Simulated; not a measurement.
# Cl4Se4Gd2, PBE: a self-consistent calculation at fixed positions

Program: an electronic-structure code (development build), plane waves with its own PAW datasets. The cell is a known structure type with other elements put in, then strained and with its atoms displaced. It was generated, and needn't be a real material.

## Input

Lengths are in Å, energies in eV and positions fractional. Keys for the starting density, mixing and convergence are left out.

```yaml
crystal:
  lattice:
    - [6.631311, 0.020016, 0.103211]
    - [-3.293122, 6.150015, -0.172129]
    - [-2.648934, 1.779935, 6.775319]
  atoms:
    - { symbol: Cl, position: [0.574581, 0.367317, 0.217249] }
    - { symbol: Cl, position: [0.395281, 0.642574, 0.794925] }
    - { symbol: Se, position: [0.946459, 0.139962, 0.660781] }
    - { symbol: Se, position: [0.060794, 0.905119, 0.308083] }
    - { symbol: Cl, position: [0.157794, 0.499999, 0.220575] }
    - { symbol: Cl, position: [0.852655, 0.519, 0.775538] }
    - { symbol: Se, position: [0.273259, 0.080212, 0.815331] }
    - { symbol: Se, position: [0.756273, 0.957003, 0.172733] }
    - { symbol: Gd, position: [0.11664, 0.25334, 0.009499] }
    - { symbol: Gd, position: [0.872253, 0.702996, 0.023012] }
kpoints:
  mp_grid: { grid: [3, 3, 3], shift: [0.5, 0.5, 0.0] }
magnetization:
  spin_polarized: false
scf:
  occupations: { method: fermi_dirac }
  lower_state_search: "off"
hamiltonian:
  pseudopotentials: { kind: paw }
  xc: pbe
basis:
  ecutwfc: 420
```

## Result

- Free energy: -44855.9305 eV per cell, -4485.5931 eV per atom (its zero depends on the PAW datasets)
- Energy extrapolated to zero smearing: -44855.1713 eV per cell
- Valence electrons: 128
- k-points at the start of the run: 14
- Spin: not polarised

Electrons near each atom are the smooth valence density's integral over a sphere (radii in Å: Cl 1.28, Se 1.40, Gd 1.40). The spheres may overlap, only waves up to 11 Å⁻¹ are summed, and the values aren't ionic charges.

| Atom | Electrons |
|---|---|
| Cl 1 | 6.25 |
| Cl 2 | 6.19 |
| Se 3 | 15.01 |
| Se 4 | 15.43 |
| Cl 5 | 6.26 |
| Cl 6 | 6.23 |
| Se 7 | 14.98 |
| Se 8 | 15.35 |
| Gd 9 | 16.05 |
| Gd 10 | 15.96 |

Long-wave Fourier components of the smooth valence density, as its integral over the cell times exp(-iG·r), in electrons:

| h k l | d, Å | Re | Im |
|---|---|---|---|
| 0 0 1 | 6.849 | 36.1 | -4.05 |
| 0 1 0 | 5.989 | 22.8 | -5.73 |
| 1 0 0 | 5.726 | 43.4 | -0.90 |
| 1 -1 -1 | 5.390 | 15.3 | 2.36 |
| 1 -1 0 | 5.330 | 34.1 | 0.12 |
| 0 1 1 | 5.147 | 11.9 | -1.32 |
| 1 0 -1 | 4.929 | -6.17 | 4.80 |
| 0 1 -1 | 4.061 | -21.7 | 4.29 |
| 1 0 1 | 4.001 | 19.3 | -3.66 |
| 1 -1 -2 | 3.621 | -26.1 | 5.21 |
| 1 -1 1 | 3.566 | 11.5 | -6.74 |
| 1 1 0 | 3.502 | -3.65 | -3.78 |
| 1 -2 -1 | 3.462 | -3.30 | 5.36 |
| 0 0 2 | 3.425 | -20.8 | -8.25 |

This state isn't known to be the ground state.
